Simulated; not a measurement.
# EuAu3Ni, ωPBEh: a self-consistent calculation at fixed positions

Program: an electronic-structure code (development build), plane waves with its own PAW datasets. The cell is a known structure type with other elements put in, at an estimated volume. It was generated, and needn't be a real material.

## Input

Lengths are in Å, energies in eV and positions fractional. Keys for the starting density, mixing and convergence are left out.

```yaml
crystal:
  lattice:
    - [4.405865, 0.0, 0.0]
    - [0.0, 4.405865, 0.0]
    - [0.0, 0.0, 4.405865]
  atoms:
    - { symbol: Eu, position: [0.0, 0.0, 0.0] }
    - { symbol: Au, position: [0.0, 0.5, 0.5] }
    - { symbol: Au, position: [0.5, 0.0, 0.5] }
    - { symbol: Au, position: [0.5, 0.5, 0.0] }
    - { symbol: Ni, position: [0.5, 0.5, 0.5] }
kpoints:
  mp_grid: { grid: [2, 2, 2], shift: [0, 0, 0] }
magnetization:
  spin_polarized: false
scf:
  occupations: { method: fermi_dirac }
hamiltonian:
  pseudopotentials: { kind: paw }
  xc: wpbeh
basis:
  ecutwfc: 420
```

## Result

The hybrid ran on the mesh above. Its free energy and density were then corrected to a 4×4×4 mesh, by adding the change that a PBE run showed between the two meshes.

- Free energy: -54012.7487 eV per cell, -10802.5497 eV per atom (its zero depends on the PAW datasets)
- Valence electrons: 92
- Spin: not polarised

Electrons near each atom are the smooth valence density's integral over a sphere (radii in Å: Eu 1.40, Au 1.40, Ni 1.38). The spheres may overlap, only waves up to 11 Å⁻¹ are summed, and the values aren't ionic charges.

| Atom | Electrons |
|---|---|
| Eu 1 | 14.58 |
| Au 2 | 18.29 |
| Au 3 | 18.29 |
| Au 4 | 18.29 |
| Ni 5 | 19.66 |

Long-wave Fourier components of the smooth valence density, as its integral over the cell times exp(-iG·r), in electrons:

| h k l | d, Å | Re | Im |
|---|---|---|---|
| 0 0 1 | 4.406 | -18.4 | 0.00 |
| 0 1 0 | 4.406 | -18.4 | 0.00 |
| 1 0 0 | 4.406 | -18.4 | 0.00 |
| 0 1 1 | 3.115 | 11.7 | 0.00 |
| 0 1 -1 | 3.115 | 11.6 | 0.00 |
| 1 0 1 | 3.115 | 11.6 | 0.00 |
| 1 0 -1 | 3.115 | 11.7 | 0.00 |
| 1 1 0 | 3.115 | 11.7 | 0.00 |
| 1 -1 0 | 3.115 | 11.6 | 0.00 |
| 1 1 1 | 2.544 | 25.2 | 0.00 |
| 1 1 -1 | 2.544 | 25.2 | 0.00 |
| 1 -1 1 | 2.544 | 25.3 | 0.00 |
| 1 -1 -1 | 2.544 | 25.2 | 0.00 |
| 0 0 2 | 2.203 | 42.8 | 0.00 |

A later search on this cell and these settings reached a state 19 meV per atom lower, so the state above isn't the ground state.
